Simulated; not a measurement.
# Ge2TmNi2, a composed functional: a self-consistent calculation at fixed positions

Program: an electronic-structure code (development build), plane waves with its own PAW datasets. The cell is a known structure type with other elements put in, at an estimated volume. It was generated, and needn't be a real material.

## Input

Lengths are in Å, energies in eV and positions fractional. Keys for the starting density, mixing and convergence are left out.

```yaml
crystal:
  lattice:
    - [0.0, 4.086283, 0.0]
    - [4.086283, 0.0, 0.0]
    - [2.043142, 2.043142, -4.67307]
  atoms:
    - { symbol: Ge, position: [0.375, 0.375, 0.25] }
    - { symbol: Ge, position: [0.625, 0.625, 0.75] }
    - { symbol: Tm, position: [0.0, 0.0, 0.0] }
    - { symbol: Ni, position: [0.75, 0.25, 0.5] }
    - { symbol: Ni, position: [0.25, 0.75, 0.5] }
kpoints:
  mp_grid: { grid: [5, 5, 4], shift: [0.5, 0.5, 0.0] }
magnetization:
  spin_polarized: false
scf:
  occupations: { method: fermi_dirac }
  lower_state_search: "off"
hamiltonian:
  pseudopotentials: { kind: paw }
  xc: { exchange: { slater: 0.61, rpw86: 0.39 }, correlation: pbe }
basis:
  ecutwfc: 420
```

## Result

- Free energy: -32809.5612 eV per cell, -6561.9122 eV per atom (its zero depends on the PAW datasets)
- Energy extrapolated to zero smearing: -32809.3241 eV per cell
- Valence electrons: 87
- k-points at the start of the run: 33
- Spin: not polarised

Electrons near each atom are the smooth valence density's integral over a sphere (radii in Å: Ge 1.40, Tm 1.40, Ni 1.38). The spheres may overlap, only waves up to 11 Å⁻¹ are summed, and the values aren't ionic charges.

| Atom | Electrons |
|---|---|
| Ge 1 | 13.37 |
| Ge 2 | 13.37 |
| Tm 3 | 20.96 |
| Ni 4 | 17.81 |
| Ni 5 | 17.81 |

Long-wave Fourier components of the smooth valence density, as its integral over the cell times exp(-iG·r), in electrons:

| h k l | d, Å | Re | Im |
|---|---|---|---|
| 0 0 1 | 4.673 | -12.6 | 0.00 |
| 0 1 1 | 3.744 | 2.31 | 0.00 |
| 1 0 1 | 3.744 | 2.31 | 0.00 |
| 0 1 0 | 3.744 | 2.31 | 0.00 |
| 1 0 0 | 3.744 | 2.31 | 0.00 |
| 1 1 1 | 2.889 | 7.55 | 0.00 |
| 1 -1 0 | 2.889 | 7.55 | 0.00 |
| 0 1 2 | 2.478 | 26.0 | 0.00 |
| 1 0 2 | 2.478 | 26.0 | 0.00 |
| 0 1 -1 | 2.478 | 26.0 | 0.00 |
| 1 0 -1 | 2.478 | 26.0 | 0.00 |
| 1 1 0 | 2.458 | 38.1 | 0.00 |
| 1 1 2 | 2.458 | 38.1 | 0.00 |
| 1 -1 1 | 2.458 | 38.1 | 0.00 |

This state isn't known to be the ground state.
